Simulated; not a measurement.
# TaGa3, LDA with spin-orbit coupling: a self-consistent calculation at fixed positions

Program: an electronic-structure code (development build), plane waves with its own PAW datasets. The cell is strained, with displaced atoms. It was generated, and needn't be a real material.

## Input

Lengths are in Å, energies in eV and positions fractional. Keys for the starting density, mixing and convergence are left out.

```yaml
crystal:
  lattice:
    - [-0.028748, 3.800162, 0.013432]
    - [3.855356, -0.028748, -0.003357]
    - [1.917153, 1.870308, -4.279846]
  atoms:
    - { symbol: Ta, position: [0.013366, 0.951509, 0.074722] }
    - { symbol: Ga, position: [0.723213, 0.223527, 0.50493] }
    - { symbol: Ga, position: [0.236683, 0.785634, 0.450595] }
    - { symbol: Ga, position: [0.47544, 0.485899, 0.021907] }
kpoints:
  mp_grid: { grid: [5, 5, 4], shift: [0.5, 0.5, 0.5] }
magnetization:
  noncollinear: true
  spin_orbit: true
scf:
  occupations: { method: fermi_dirac, width: 0.0137 }
hamiltonian:
  pseudopotentials: { kind: paw_fr }
  xc: lda
basis:
  ecutwfc: 420
```

## Result

- Free energy: -20824.7239 eV per cell, -5206.1810 eV per atom (its zero depends on the PAW datasets)
- Energy extrapolated to zero smearing: -20824.7239 eV per cell
- Valence electrons: 52
- k-points at the start of the run: 50
- Spin: spinor wavefunctions, with every site's spin moment under 0.01 μB

Electrons near each atom are the smooth valence density's integral over a sphere (radii in Å: Ta 1.40, Ga 1.40). The spheres may overlap, only waves up to 11 Å⁻¹ are summed, and the values aren't ionic charges.

| Atom | Electrons |
|---|---|
| Ta 1 | 11.54 |
| Ga 2 | 12.29 |
| Ga 3 | 12.59 |
| Ga 4 | 12.37 |

Long-wave Fourier components of the smooth valence density, as its integral over the cell times exp(-iG·r), in electrons:

| h k l | d, Å | Re | Im |
|---|---|---|---|
| 0 0 1 | 4.285 | -2.15 | -8.56 |
| 0 1 1 | 3.518 | -2.57 | -0.89 |
| 0 1 0 | 3.514 | 1.50 | 1.41 |
| 1 0 0 | 3.483 | -2.76 | -2.29 |
| 1 0 1 | 3.465 | -5.66 | -5.01 |
| 1 -1 0 | 2.727 | -2.81 | -4.35 |
| 1 1 1 | 2.686 | -2.52 | -4.57 |
| 1 -1 -1 | 2.307 | 27.4 | 2.16 |
| 0 1 2 | 2.297 | -6.25 | -1.78 |
| 1 -1 1 | 2.294 | 24.4 | 0.34 |
| 0 1 -1 | 2.293 | -9.84 | 2.31 |
| 1 0 -1 | 2.291 | -0.04 | -0.58 |
| 1 1 0 | 2.280 | 26.5 | 4.25 |
| 1 0 2 | 2.276 | -1.29 | -0.94 |

This state isn't known to be the ground state.
